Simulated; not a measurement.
# Nb2O6Ba2, LDA: a self-consistent calculation at fixed positions

Program: an electronic-structure code (development build), plane waves with its own PAW datasets. The cell is a known structure type with other elements put in, at an estimated volume. It was generated, and needn't be a real material.

## Input

Lengths are in Å, energies in eV and positions fractional. Keys for the starting density, mixing and convergence are left out.

```yaml
crystal:
  lattice:
    - [4.1754151, 0.0, 0.0]
    - [0.0, 4.1754151, 0.0]
    - [0.0, 0.0, 8.3508302]
  atoms:
    - { symbol: Nb, position: [0.0, 0.0, 0.0], spin: 1.0 }
    - { symbol: Nb, position: [0.0, 0.0, 0.5], spin: 1.0 }
    - { symbol: O, position: [0.5, 0.0, 0.0] }
    - { symbol: O, position: [0.5, 0.0, 0.5] }
    - { symbol: O, position: [0.0, 0.5, 0.0] }
    - { symbol: O, position: [0.0, 0.5, 0.5] }
    - { symbol: O, position: [0.0, 0.0, 0.25] }
    - { symbol: O, position: [0.0, 0.0, 0.75] }
    - { symbol: Ba, position: [0.5, 0.5, 0.25] }
    - { symbol: Ba, position: [0.5, 0.5, 0.75] }
kpoints:
  mp_grid: { grid: [4, 4, 2], shift: [0.0, 0.0, 0.5] }
magnetization:
  spin_polarized: true
scf:
  occupations: { method: fermi_dirac, width: 0.0438 }
hamiltonian:
  pseudopotentials: { kind: paw }
  xc: lda
basis:
  ecutwfc: 420
```

## Result

- Free energy: -23790.1810 eV per cell, -2379.0181 eV per atom (its zero depends on the PAW datasets)
- Energy extrapolated to zero smearing: -23790.1622 eV per cell
- Valence electrons: 82
- k-points at the start of the run: 6
- Spin: collinear
- Total spin moment of the cell: about 0.6 μB

Electrons near each atom are the smooth valence density's integral over a sphere (radii in Å: Nb 1.40, O 0.95, Ba 1.40). The spheres may overlap, only waves up to 11 Å⁻¹ are summed, and the values aren't ionic charges. The spin moments are the program's own, from other spheres that don't overlap.

| Atom | Electrons | Spin moment, μB |
|---|---|---|
| Nb 1 | 11.63 | 0.13 |
| Nb 2 | 11.63 | 0.13 |
| O 3 | 5.66 | 0.01 |
| O 4 | 5.66 | 0.01 |
| O 5 | 5.66 | 0.01 |
| O 6 | 5.66 | 0.01 |
| O 7 | 5.66 | 0.00 |
| O 8 | 5.66 | 0.00 |
| Ba 9 | 7.37 | 0.00 |
| Ba 10 | 7.37 | 0.00 |

Long-wave Fourier components of the smooth valence density, as its integral over the cell times exp(-iG·r), in electrons:

| h k l | d, Å | Re | Im |
|---|---|---|---|
| 0 0 2 | 4.175 | 17.2 | 0.00 |
| 0 1 0 | 4.175 | 17.2 | 0.00 |
| 1 0 0 | 4.175 | 17.2 | 0.00 |
| 0 1 2 | 2.953 | 10.9 | 0.00 |
| 0 1 -2 | 2.953 | 10.9 | 0.00 |
| 1 0 2 | 2.953 | 10.9 | 0.00 |
| 1 0 -2 | 2.953 | 10.9 | 0.00 |
| 1 1 0 | 2.953 | 10.9 | 0.00 |
| 1 -1 0 | 2.953 | 10.9 | 0.00 |
| 1 1 2 | 2.411 | -16.5 | 0.00 |
| 1 1 -2 | 2.411 | -16.5 | 0.00 |
| 1 -1 2 | 2.411 | -16.5 | 0.00 |
| 1 -1 -2 | 2.411 | -16.5 | 0.00 |
| 0 0 4 | 2.088 | 29.5 | 0.00 |

This state isn't known to be the ground state.
